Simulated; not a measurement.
# O8Sb2K3Na, r2SCAN: a self-consistent calculation at fixed positions

Program: an electronic-structure code (development build), plane waves with its own PAW datasets. The cell is a known structure type with other elements put in, at an estimated volume. It was generated, and needn't be a real material.

## Input

Lengths are in Å, energies in eV and positions fractional. Keys for the starting density, mixing and convergence are left out.

```yaml
crystal:
  lattice:
    - [6.221462, 0.0, 0.0]
    - [-3.110731, 5.387948, 0.0]
    - [0.0, 0.0, 7.989768]
  atoms:
    - { symbol: O, position: [0.1812, 0.8188, 0.3025] }
    - { symbol: O, position: [0.1812, 0.3624, 0.3025] }
    - { symbol: O, position: [0.6376, 0.8188, 0.3025] }
    - { symbol: O, position: [0.8188, 0.1812, 0.6975] }
    - { symbol: O, position: [0.3624, 0.1812, 0.6975] }
    - { symbol: O, position: [0.8188, 0.6376, 0.6975] }
    - { symbol: O, position: [0.33333, 0.66667, 0.0114] }
    - { symbol: O, position: [0.66667, 0.33333, 0.9886] }
    - { symbol: Sb, position: [0.33333, 0.66667, 0.22657] }
    - { symbol: Sb, position: [0.66667, 0.33333, 0.77343] }
    - { symbol: K, position: [0.33333, 0.66667, 0.66767] }
    - { symbol: K, position: [0.66667, 0.33333, 0.33233] }
    - { symbol: Na, position: [0.0, 0.0, 0.5] }
    - { symbol: K, position: [0.0, 0.0, 0.0] }
kpoints:
  mp_grid: { grid: [4, 4, 3], shift: [0.0, 0.0, 0.5] }
magnetization:
  spin_polarized: false
scf:
  occupations: { method: fermi_dirac }
  lower_state_search: "off"
hamiltonian:
  pseudopotentials: { kind: paw }
  xc: r2scan
basis:
  ecutwfc: 500
```

## Result

- Free energy: -23657.1281 eV per cell, -1689.7949 eV per atom (its zero depends on the PAW datasets)
- Energy extrapolated to zero smearing: -23656.8520 eV per cell
- Valence electrons: 114
- k-points at the start of the run: 9
- Spin: not polarised

Electrons near each atom are the smooth valence density's integral over a sphere (radii in Å: O 0.95, Sb 1.40, K 1.40, Na 1.40). The spheres may overlap, only waves up to 11 Å⁻¹ are summed, and the values aren't ionic charges.

| Atom | Electrons |
|---|---|
| O 1 | 5.77 |
| O 2 | 5.77 |
| O 3 | 5.77 |
| O 4 | 5.77 |
| O 5 | 5.77 |
| O 6 | 5.77 |
| O 7 | 5.77 |
| O 8 | 5.77 |
| Sb 9 | 15.54 |
| Sb 10 | 15.54 |
| K 11 | 7.80 |
| K 12 | 7.80 |
| Na 13 | 8.23 |
| K 14 | 7.78 |

Long-wave Fourier components of the smooth valence density, as its integral over the cell times exp(-iG·r), in electrons:

| h k l | d, Å | Re | Im |
|---|---|---|---|
| 0 0 1 | 7.990 | -4.10 | 0.00 |
| 0 1 0 | 5.388 | -7.55 | 0.00 |
| 1 0 0 | 5.388 | -7.55 | 0.00 |
| 1 -1 0 | 5.388 | -7.55 | 0.00 |
| 0 1 1 | 4.467 | 15.1 | 0.00 |
| 0 1 -1 | 4.467 | -26.0 | 0.00 |
| 1 0 1 | 4.467 | -26.0 | 0.00 |
| 1 0 -1 | 4.467 | 15.1 | 0.00 |
| 1 -1 1 | 4.467 | 15.1 | 0.00 |
| 1 -1 -1 | 4.467 | -26.0 | 0.00 |
| 0 0 2 | 3.995 | -27.4 | 0.00 |
| 0 1 2 | 3.209 | 25.0 | 0.00 |
| 0 1 -2 | 3.209 | 9.95 | 0.00 |
| 1 0 2 | 3.209 | 9.95 | 0.00 |

This state isn't known to be the ground state.
